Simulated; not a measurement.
# Si2TmRh3, a composed functional +U: a self-consistent calculation at fixed positions

Program: an electronic-structure code (development build), plane waves with its own PAW datasets. The cell is a known structure type with other elements put in, then strained and with its atoms displaced. It was generated, and needn't be a real material.

## Input

Lengths are in Å, energies in eV and positions fractional. Keys for the starting density, mixing and convergence are left out.

```yaml
crystal:
  lattice:
    - [5.597975, 0.087386, 0.105687]
    - [-2.723309, 4.807205, -0.054643]
    - [0.068217, -0.001341, 3.570148]
  atoms:
    - { symbol: Si, position: [0.336786, 0.623756, 0.00299] }
    - { symbol: Si, position: [0.635394, 0.316586, 0.997715] }
    - { symbol: Tm, position: [0.932744, 0.958035, 0.016225] }
    - { symbol: Rh, position: [0.483895, 0.95972, 0.551728] }
    - { symbol: Rh, position: [0.482141, 0.469135, 0.487558] }
    - { symbol: Rh, position: [0.037047, 0.508949, 0.532301] }
kpoints:
  mp_grid: { grid: [4, 4, 5], shift: [0.5, 0.5, 0.5] }
magnetization:
  spin_polarized: false
scf:
  occupations: { method: cold, width: 0.0396 }
hamiltonian:
  pseudopotentials: { kind: paw }
  xc:
    exchange: { pbe: { weight: 1.0, kappa: 0.887, mu: 0.1924 } }
    correlation: pbe
  hubbard:
    projectors: all-electron-ortho-atomic
    sites:
      - { species: Rh, l: d, u_eff: 1.55 }
      - { species: Tm, l: f, u_eff: 6.23 }
basis:
  ecutwfc: 420
```

## Result

- Free energy: -33292.3736 eV per cell, -5548.7289 eV per atom (its zero depends on the PAW datasets)
- Energy extrapolated to zero smearing: -33292.3708 eV per cell
- Valence electrons: 82
- k-points at the start of the run: 40
- Spin: not polarised

Electrons near each atom are the smooth valence density's integral over a sphere (radii in Å: Si 1.40, Tm 1.40, Rh 1.40). The spheres may overlap, only waves up to 11 Å⁻¹ are summed, and the values aren't ionic charges.

| Atom | Electrons |
|---|---|
| Si 1 | 4.33 |
| Si 2 | 3.85 |
| Tm 3 | 20.79 |
| Rh 4 | 16.63 |
| Rh 5 | 16.88 |
| Rh 6 | 16.59 |

Eigenvalues of the Hubbard occupation matrices (for one spin):

- Tm 3 4f: 0.31 1.00 1.00 1.00 1.00 1.00 1.00
- Rh 4 4d: 0.78 0.80 0.83 0.91 0.91
- Rh 5 4d: 0.80 0.80 0.83 0.90 0.91
- Rh 6 4d: 0.78 0.80 0.83 0.91 0.91

Long-wave Fourier components of the smooth valence density, as its integral over the cell times exp(-iG·r), in electrons:

| h k l | d, Å | Re | Im |
|---|---|---|---|
| 1 0 0 | 4.912 | 0.36 | 1.40 |
| 0 1 0 | 4.849 | 1.64 | 6.16 |
| 1 -1 0 | 4.781 | 3.72 | 6.69 |
| 0 0 1 | 3.568 | -15.3 | 3.69 |
| 1 0 1 | 2.933 | 24.6 | 8.90 |
| 1 -1 1 | 2.906 | 23.3 | -7.77 |
| 0 1 -1 | 2.876 | 25.1 | 2.32 |
| 0 1 1 | 2.872 | 23.8 | 3.22 |
| 1 0 -1 | 2.843 | 21.5 | 12.4 |
| 1 1 0 | 2.837 | 3.68 | 12.6 |
| 1 -1 -1 | 2.815 | 24.2 | 7.70 |
| 2 -1 0 | 2.796 | 4.81 | 11.5 |
| 1 -2 0 | 2.762 | 7.39 | 3.48 |
| 2 0 0 | 2.456 | 33.9 | 9.97 |

This state isn't known to be the ground state.
